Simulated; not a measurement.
# Y2Mn2O6, PBE: a self-consistent calculation at fixed positions

Program: an electronic-structure code (development build), plane waves with its own PAW datasets. The cell is strained, with displaced atoms. It was generated, and needn't be a real material.

## Input

Lengths are in Å, energies in eV and positions fractional. Keys for the starting density, mixing and convergence are left out.

```yaml
crystal:
  lattice:
    - [1.792721, 3.027404, -0.02027]
    - [-3.60549, 0.011569, 0.022528]
    - [-0.070459, -0.032525, 11.185135]
  atoms:
    - { symbol: "Y", position: [0.022877, 0.004038, 0.999576] }
    - { symbol: "Y", position: [0.993877, 0.990313, 0.498526] }
    - { symbol: Mn, position: [0.658335, 0.335086, 0.252967], spin: 4.5 }
    - { symbol: Mn, position: [0.34718, 0.677052, 0.748093], spin: -4.5 }
    - { symbol: O, position: [0.98328, 0.990169, 0.24582] }
    - { symbol: O, position: [0.006475, 0.999802, 0.748669] }
    - { symbol: O, position: [0.652437, 0.342585, 0.081673] }
    - { symbol: O, position: [0.35394, 0.700855, 0.587224] }
    - { symbol: O, position: [0.644775, 0.332751, 0.413073] }
    - { symbol: O, position: [0.340763, 0.678689, 0.912166] }
kpoints:
  mp_grid: { grid: [6, 6, 2], shift: [0.0, 0.5, 0.0] }
magnetization:
  spin_polarized: true
scf:
  occupations: { method: fermi_dirac }
hamiltonian:
  pseudopotentials: { kind: paw }
  xc: pbe
basis:
  ecutwfc: 420
```

## Result

- Free energy: -18910.7630 eV per cell, -1891.0763 eV per atom (its zero depends on the PAW datasets)
- Energy extrapolated to zero smearing: -18910.7500 eV per cell
- Valence electrons: 88
- k-points at the start of the run: 36
- Spin: collinear
- Total spin moment of the cell: about 0.1 μB

Electrons near each atom are the smooth valence density's integral over a sphere (radii in Å: Y 1.40, Mn 1.40, O 0.95). The spheres may overlap, only waves up to 11 Å⁻¹ are summed, and the values aren't ionic charges. The spin moments are the program's own, from other spheres that don't overlap.

| Atom | Electrons | Spin moment, μB |
|---|---|---|
| Y 1 | 9.13 | 0.00 |
| Y 2 | 9.09 | 0.00 |
| Mn 3 | 15.11 | 3.04 |
| Mn 4 | 15.26 | -3.01 |
| O 5 | 5.65 | 0.09 |
| O 6 | 5.65 | -0.07 |
| O 7 | 5.79 | 0.02 |
| O 8 | 5.83 | -0.04 |
| O 9 | 5.83 | 0.04 |
| O 10 | 5.80 | -0.04 |

Long-wave Fourier components of the smooth valence density, as its integral over the cell times exp(-iG·r), in electrons:

| h k l | d, Å | Re | Im |
|---|---|---|---|
| 0 0 1 | 11.184 | -0.22 | 0.15 |
| 0 0 2 | 5.592 | -9.86 | 0.18 |
| 0 0 3 | 3.728 | 1.24 | -0.15 |
| 0 1 0 | 3.108 | 1.98 | 1.57 |
| 1 -1 0 | 3.090 | 1.91 | -1.81 |
| 1 0 0 | 3.033 | -2.54 | -0.19 |
| 0 1 1 | 3.001 | -26.7 | 0.78 |
| 1 -1 -1 | 2.989 | 26.5 | 0.90 |
| 0 1 -1 | 2.989 | 25.6 | -1.86 |
| 1 -1 1 | 2.968 | -25.5 | -1.72 |
| 1 0 -1 | 2.932 | -24.4 | -0.69 |
| 1 0 1 | 2.923 | 25.5 | -1.27 |
| 0 0 4 | 2.796 | 28.3 | 0.22 |
| 0 1 2 | 2.726 | 7.54 | -1.05 |

This state isn't known to be the ground state.
